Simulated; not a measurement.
# Cl6Re2, PBE with spin-orbit coupling: a self-consistent calculation at fixed positions

Program: an electronic-structure code (development build), plane waves with its own PAW datasets. The cell is a known structure type with other elements put in, at an estimated volume. It was generated, and needn't be a real material.

## Input

Lengths are in Å, energies in eV and positions fractional. Keys for the starting density, mixing and convergence are left out.

```yaml
crystal:
  lattice:
    - [3.63516, 6.29628, 0.0]
    - [-3.63516, 6.29628, 0.0]
    - [0.0, 0.0, 4.051666]
  atoms:
    - { symbol: Cl, position: [0.2971, 0.0858, 0.25] }
    - { symbol: Cl, position: [0.9142, 0.3829, 0.75] }
    - { symbol: Cl, position: [0.6171, 0.2971, 0.25] }
    - { symbol: Cl, position: [0.7029, 0.9142, 0.75] }
    - { symbol: Cl, position: [0.0858, 0.6171, 0.25] }
    - { symbol: Cl, position: [0.3829, 0.7029, 0.75] }
    - { symbol: Re, position: [0.6667, 0.6666, 0.25], spin: 2, spin_axis: [0.0, 0.0, 1.0] }
    - { symbol: Re, position: [0.3334, 0.3333, 0.75], spin: -2, spin_axis: [0.0, 0.0, 1.0] }
kpoints:
  mp_grid: { grid: [3, 3, 5], shift: [0.0, 0.0, 0.5] }
magnetization:
  noncollinear: true
  spin_orbit: true
scf:
  occupations: { method: fermi_dirac }
hamiltonian:
  pseudopotentials: { kind: paw_fr }
  xc: pbe
basis:
  ecutwfc: 420
```

## Result

- Free energy: -28263.6349 eV per cell, -3532.9544 eV per atom (its zero depends on the PAW datasets)
- Energy extrapolated to zero smearing: -28263.5161 eV per cell
- Valence electrons: 72
- k-points at the start of the run: 27
- Spin: spinor wavefunctions
- Total spin moment of the cell: about (0.0, 0.0, 0.0) μB

Electrons near each atom are the smooth valence density's integral over a sphere (radii in Å: Cl 1.28, Re 1.40). The spheres may overlap, only waves up to 11 Å⁻¹ are summed, and the values aren't ionic charges. The spin moments are the program's own, under a smooth weight round each atom that overlaps its neighbours', so an atom can show some of a neighbour's spin and they needn't add up to the total.

| Atom | Electrons | Spin moment (x, y, z), μB |
|---|---|---|
| Cl 1 | 6.13 | 0.00, 0.00, -0.02 |
| Cl 2 | 6.13 | 0.00, 0.00, 0.02 |
| Cl 3 | 6.12 | 0.00, 0.00, -0.02 |
| Cl 4 | 6.13 | 0.00, 0.00, 0.02 |
| Cl 5 | 6.13 | 0.00, 0.00, -0.02 |
| Cl 6 | 6.12 | 0.00, 0.00, 0.02 |
| Re 7 | 12.85 | 0.00, 0.00, 2.22 |
| Re 8 | 12.85 | 0.00, 0.00, -2.22 |

Long-wave Fourier components of the smooth valence density, as its integral over the cell times exp(-iG·r), in electrons:

| h k l | d, Å | Re | Im |
|---|---|---|---|
| 0 1 0 | 6.296 | -14.7 | 0.00 |
| 1 0 0 | 6.296 | -14.7 | 0.00 |
| 1 1 0 | 6.296 | -14.7 | 0.00 |
| 1 -1 0 | 3.635 | 9.09 | -0.01 |
| 1 2 0 | 3.635 | 9.09 | 0.01 |
| 2 1 0 | 3.635 | 9.09 | -0.01 |
| 0 1 1 | 3.407 | 9.22 | 0.01 |
| 0 1 -1 | 3.407 | -9.22 | -0.01 |
| 1 0 1 | 3.407 | 9.22 | -0.01 |
| 1 0 -1 | 3.407 | -9.22 | 0.01 |
| 1 1 1 | 3.407 | -9.22 | 0.00 |
| 1 1 -1 | 3.407 | 9.22 | 0.00 |
| 0 2 0 | 3.148 | -10.2 | -0.01 |
| 2 0 0 | 3.148 | -10.2 | 0.01 |

A later search on this cell and these settings reached a state 1.4 meV per atom lower, so the state above isn't the ground state.
